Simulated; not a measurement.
# Ho2Sb2Mo2, PBE +U: a self-consistent calculation at fixed positions

Program: an electronic-structure code (development build), plane waves with its own PAW datasets. The cell is a known structure type with other elements put in, at an estimated volume. It was generated, and needn't be a real material.

## Input

Lengths are in Å, energies in eV and positions fractional. Keys for the starting density, mixing and convergence are left out.

```yaml
crystal:
  lattice:
    - [4.10513808, 0.0, 0.0]
    - [0.0, 4.10513808, 0.0]
    - [0.0, 0.0, 8.36748143]
  atoms:
    - { symbol: Ho, position: [0.0, 0.5, 0.295], spin: 4.0 }
    - { symbol: Ho, position: [0.5, 0.0, 0.705], spin: -4.0 }
    - { symbol: Sb, position: [0.0, 0.0, 0.0] }
    - { symbol: Sb, position: [0.5, 0.5, 0.0] }
    - { symbol: Mo, position: [0.0, 0.5, 0.641], spin: 2.0 }
    - { symbol: Mo, position: [0.5, 0.0, 0.359], spin: -2.0 }
kpoints:
  mp_grid: { grid: [5, 5, 2], shift: [0.5, 0.5, 0.5] }
magnetization:
  spin_polarized: true
scf:
  occupations: { method: fermi_dirac }
hamiltonian:
  pseudopotentials: { kind: paw }
  xc: pbe
  hubbard:
    projectors: atomic
    sites:
      - { species: Ho, l: f, u: 5.66, j: 0.99 }
      - { species: Mo, l: d, u: 3.02, j: 0.89 }
basis:
  ecutwfc: 420
```

## Result

- Free energy: -45512.7621 eV per cell, -7585.4604 eV per atom (its zero depends on the PAW datasets)
- Energy extrapolated to zero smearing: -45512.7001 eV per cell
- Valence electrons: 100
- k-points at the start of the run: 25 (the crystal's symmetry wasn't imposed)
- Spin: collinear
- Total spin moment of the cell: about 0.0 μB

Electrons near each atom are the smooth valence density's integral over a sphere (radii in Å: Ho 1.40, Sb 1.40, Mo 1.40). The spheres may overlap, only waves up to 11 Å⁻¹ are summed, and the values aren't ionic charges. The spin moments are the program's own, from other spheres that don't overlap.

| Atom | Electrons | Spin moment, μB |
|---|---|---|
| Ho 1 | 18.97 | 4.15 |
| Ho 2 | 18.97 | -4.15 |
| Sb 3 | 13.24 | 0.00 |
| Sb 4 | 13.24 | 0.00 |
| Mo 5 | 12.49 | 2.51 |
| Mo 6 | 12.49 | -2.51 |

Long-wave Fourier components of the smooth valence density, as its integral over the cell times exp(-iG·r), in electrons:

| h k l | d, Å | Re | Im |
|---|---|---|---|
| 0 0 1 | 8.367 | 0.42 | 0.00 |
| 0 0 2 | 4.184 | -9.18 | 0.00 |
| 0 1 1 | 3.686 | 0.00 | 14.9 |
| 0 1 -1 | 3.686 | 0.00 | -14.9 |
| 1 0 1 | 3.686 | 0.00 | -14.9 |
| 1 0 -1 | 3.686 | 0.00 | 14.9 |
| 0 1 2 | 2.930 | 0.00 | 0.75 |
| 0 1 -2 | 2.930 | 0.00 | -0.75 |
| 1 0 2 | 2.930 | 0.00 | -0.75 |
| 1 0 -2 | 2.930 | 0.00 | 0.75 |
| 1 1 0 | 2.903 | -23.6 | 0.00 |
| 1 -1 0 | 2.903 | -23.6 | 0.00 |
| 0 0 3 | 2.789 | 48.4 | 0.00 |
| 1 1 1 | 2.742 | 32.2 | 0.00 |

This state isn't known to be the ground state. An open f shell has many self-consistent states, and a run often ends in a higher one.
